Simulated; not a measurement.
# Th2TeN2, r2SCAN: a self-consistent calculation at fixed positions

Program: an electronic-structure code (development build), plane waves with its own PAW datasets. The cell is strained, with displaced atoms. It was generated, and needn't be a real material.

## Input

Lengths are in Å, energies in eV and positions fractional. Keys for the starting density, mixing and convergence are left out.

```yaml
crystal:
  lattice:
    - [0.048677, 3.995116, 0.019807]
    - [4.15651, 0.048677, -0.082348]
    - [2.23348, 1.990415, -6.409264]
  atoms:
    - { symbol: Th, position: [0.357783, 0.367789, 0.287689] }
    - { symbol: Th, position: [0.625425, 0.692939, 0.708674] }
    - { symbol: Te, position: [0.02594, 0.015516, 0.98604] }
    - { symbol: "N", position: [0.187336, 0.794009, 0.525076] }
    - { symbol: "N", position: [0.797993, 0.233711, 0.457161] }
kpoints:
  mp_grid: { grid: [5, 5, 3], shift: [0.0, 0.0, 0.5] }
magnetization:
  spin_polarized: false
scf:
  occupations: { method: methfessel_paxton, width: 0.0799 }
  lower_state_search: "off"
hamiltonian:
  pseudopotentials: { kind: paw }
  xc: r2scan
basis:
  ecutwfc: 500
```

## Result

- Free energy: -34261.6841 eV per cell, -6852.3368 eV per atom (its zero depends on the PAW datasets)
- Energy extrapolated to zero smearing: -34261.6841 eV per cell
- Valence electrons: 50
- k-points at the start of the run: 38
- Spin: not polarised

Electrons near each atom are the smooth valence density's integral over a sphere (radii in Å: Th 1.40, Te 1.40, N 1.02). The spheres may overlap, only waves up to 11 Å⁻¹ are summed, and the values aren't ionic charges.

| Atom | Electrons |
|---|---|
| Th 1 | 8.69 |
| Th 2 | 8.69 |
| Te 3 | 14.32 |
| N 4 | 4.95 |
| N 5 | 4.99 |

Long-wave Fourier components of the smooth valence density, as its integral over the cell times exp(-iG·r), in electrons:

| h k l | d, Å | Re | Im |
|---|---|---|---|
| 0 0 1 | 6.374 | 0.15 | 0.66 |
| 0 1 1 | 3.997 | 0.01 | 1.52 |
| 0 1 0 | 3.902 | 6.99 | -0.07 |
| 1 0 0 | 3.823 | 6.47 | -2.14 |
| 1 0 1 | 3.800 | 3.93 | -1.39 |
| 0 0 2 | 3.187 | 8.91 | 2.33 |
| 0 1 2 | 3.032 | 20.5 | -0.29 |
| 1 0 -1 | 2.926 | 11.7 | -2.00 |
| 1 1 1 | 2.914 | 9.34 | -2.61 |
| 0 1 -1 | 2.912 | 16.1 | -3.11 |
| 1 0 2 | 2.895 | 15.2 | 0.52 |
| 1 -1 0 | 2.845 | 9.72 | 0.28 |
| 1 1 2 | 2.671 | 13.3 | -0.14 |
| 1 -1 -1 | 2.632 | 12.4 | -1.00 |

This state isn't known to be the ground state.
